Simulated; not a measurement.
# Ca2S2Br2, PBE0: a self-consistent calculation at fixed positions

Program: an electronic-structure code (development build), plane waves with its own PAW datasets. The cell is a known structure type with other elements put in, at an estimated volume. It was generated, and needn't be a real material.

## Input

Lengths are in Å, energies in eV and positions fractional. Keys for the starting density, mixing and convergence are left out.

```yaml
crystal:
  lattice:
    - [4.20554, 0.0, 0.0]
    - [0.0, 4.20554, 0.0]
    - [0.0, 0.0, 8.623646]
  atoms:
    - { symbol: Ca, position: [0.0, 0.5, 0.14] }
    - { symbol: Ca, position: [0.5, 0.0, 0.86] }
    - { symbol: S, position: [0.0, 0.0, 0.0] }
    - { symbol: S, position: [0.5, 0.5, 0.0] }
    - { symbol: Br, position: [0.0, 0.5, 0.67] }
    - { symbol: Br, position: [0.5, 0.0, 0.33] }
kpoints:
  mp_grid: { grid: [3, 3, 1], shift: [0, 0, 0] }
magnetization:
  spin_polarized: false
scf:
  occupations: { method: fermi_dirac }
hamiltonian:
  pseudopotentials: { kind: paw }
  xc: pbe0
basis:
  ecutwfc: 420
```

## Result

The hybrid ran on the mesh above. Its free energy and density were then corrected to a 4×4×2 mesh, by adding the change that a PBE run showed between the two meshes.

- Free energy: -11015.2751 eV per cell, -1835.8792 eV per atom (its zero depends on the PAW datasets)
- Valence electrons: 46
- k-points at the start of the run: 3
- Spin: not polarised

Electrons near each atom are the smooth valence density's integral over a sphere (radii in Å: Ca 1.40, S 1.32, Br 1.40). The spheres may overlap, only waves up to 11 Å⁻¹ are summed, and the values aren't ionic charges.

| Atom | Electrons |
|---|---|
| Ca 1 | 8.87 |
| Ca 2 | 8.87 |
| S 3 | 5.53 |
| S 4 | 5.53 |
| Br 5 | 5.98 |
| Br 6 | 5.98 |

Long-wave Fourier components of the smooth valence density, as its integral over the cell times exp(-iG·r), in electrons:

| h k l | d, Å | Re | Im |
|---|---|---|---|
| 0 0 1 | 8.624 | 16.3 | 0.00 |
| 0 0 2 | 4.312 | 0.70 | 0.00 |
| 0 1 1 | 3.780 | 0.00 | 3.05 |
| 0 1 -1 | 3.780 | 0.00 | -3.05 |
| 1 0 1 | 3.780 | 0.00 | -3.05 |
| 1 0 -1 | 3.780 | 0.00 | 3.05 |
| 0 1 2 | 3.011 | 0.00 | 16.0 |
| 0 1 -2 | 3.011 | 0.00 | -16.0 |
| 1 0 2 | 3.011 | 0.00 | -16.0 |
| 1 0 -2 | 3.011 | 0.00 | 16.0 |
| 1 1 0 | 2.974 | -11.3 | 0.00 |
| 1 -1 0 | 2.974 | -11.3 | 0.00 |
| 0 0 3 | 2.874 | 0.54 | 0.00 |
| 1 1 1 | 2.811 | 0.27 | 0.00 |

This state isn't known to be the ground state.
